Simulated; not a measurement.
# S6P2Tl2, a composed functional: a self-consistent calculation at fixed positions

Program: an electronic-structure code (development build), plane waves with its own PAW datasets. The cell is a known structure type with other elements put in, at an estimated volume, with no exact symmetry. It was generated, and needn't be a real material.

## Input

Lengths are in Å, energies in eV and positions fractional. Keys for the starting density, mixing and convergence are left out.

```yaml
crystal:
  lattice:
    - [0.03884246, 6.86688178, -0.02296968]
    - [3.86311362, -3.42611902, 4.44328742]
    - [3.89228637, 3.47082236, -4.4347829]
  atoms:
    - { symbol: S, position: [0.507843, 0.310997, 0.298527] }
    - { symbol: S, position: [0.490231, 0.695128, 0.691245] }
    - { symbol: P, position: [0.345066, 0.341167, 0.657567] }
    - { symbol: P, position: [0.656015, 0.662188, 0.333997] }
    - { symbol: Tl, position: [0.00868, 0.733374, 0.723841] }
    - { symbol: Tl, position: [0.004811, 0.257339, 0.253722] }
    - { symbol: S, position: [0.467002, 0.220624, 0.769608] }
    - { symbol: S, position: [0.985384, 0.235665, 0.780864] }
    - { symbol: S, position: [0.532724, 0.775744, 0.225283] }
    - { symbol: S, position: [0.014921, 0.779896, 0.219898] }
kpoints:
  mp_grid: { grid: [4, 3, 3], shift: [0.0, 0.0, 0.5] }
magnetization:
  spin_polarized: false
scf:
  occupations: { method: gaussian, width: 0.0972 }
  lower_state_search: "off"
hamiltonian:
  pseudopotentials: { kind: paw }
  xc: { exchange: r2scan, correlation: pbe }
basis:
  ecutwfc: 500
```

## Result

- Free energy: -29871.1636 eV per cell, -2987.1164 eV per atom (its zero depends on the PAW datasets)
- Energy extrapolated to zero smearing: -29871.1636 eV per cell
- Valence electrons: 72
- k-points at the start of the run: 19
- Spin: not polarised

Electrons near each atom are the smooth valence density's integral over a sphere (radii in Å: S 1.32, P 1.39, Tl 1.40). The spheres may overlap, only waves up to 11 Å⁻¹ are summed, and the values aren't ionic charges.

| Atom | Electrons |
|---|---|
| S 1 | 5.64 |
| S 2 | 5.64 |
| P 3 | 5.85 |
| P 4 | 6.00 |
| Tl 5 | 11.12 |
| Tl 6 | 11.13 |
| S 7 | 5.54 |
| S 8 | 5.52 |
| S 9 | 5.61 |
| S 10 | 5.54 |

Long-wave Fourier components of the smooth valence density, as the integral over the cell of the density times exp(-iG·r), in electrons:

| h k l | d, Å | Re | Im |
|---|---|---|---|
| 0 1 0 | 5.840 | -5.93 | 0.02 |
| 0 0 1 | 5.827 | -5.84 | -0.33 |
| 1 -1 1 | 5.444 | 8.33 | -1.03 |
| 1 0 0 | 5.409 | 7.90 | -0.92 |
| 1 0 1 | 5.170 | 10.1 | 0.24 |
| 1 -1 0 | 5.112 | 8.44 | 0.29 |
| 0 1 -1 | 4.428 | 8.56 | -0.70 |
| 0 1 1 | 3.877 | -2.67 | -1.84 |
| 2 -1 1 | 3.433 | 12.9 | -0.48 |
| 1 -1 2 | 3.369 | -2.44 | -0.10 |
| 1 -2 1 | 3.358 | -1.56 | -0.10 |
| 1 1 0 | 3.357 | -1.04 | -0.09 |
| 1 0 -1 | 3.336 | -1.97 | 0.20 |
| 1 0 2 | 3.170 | -11.7 | -1.01 |

This state isn't known to be the ground state.
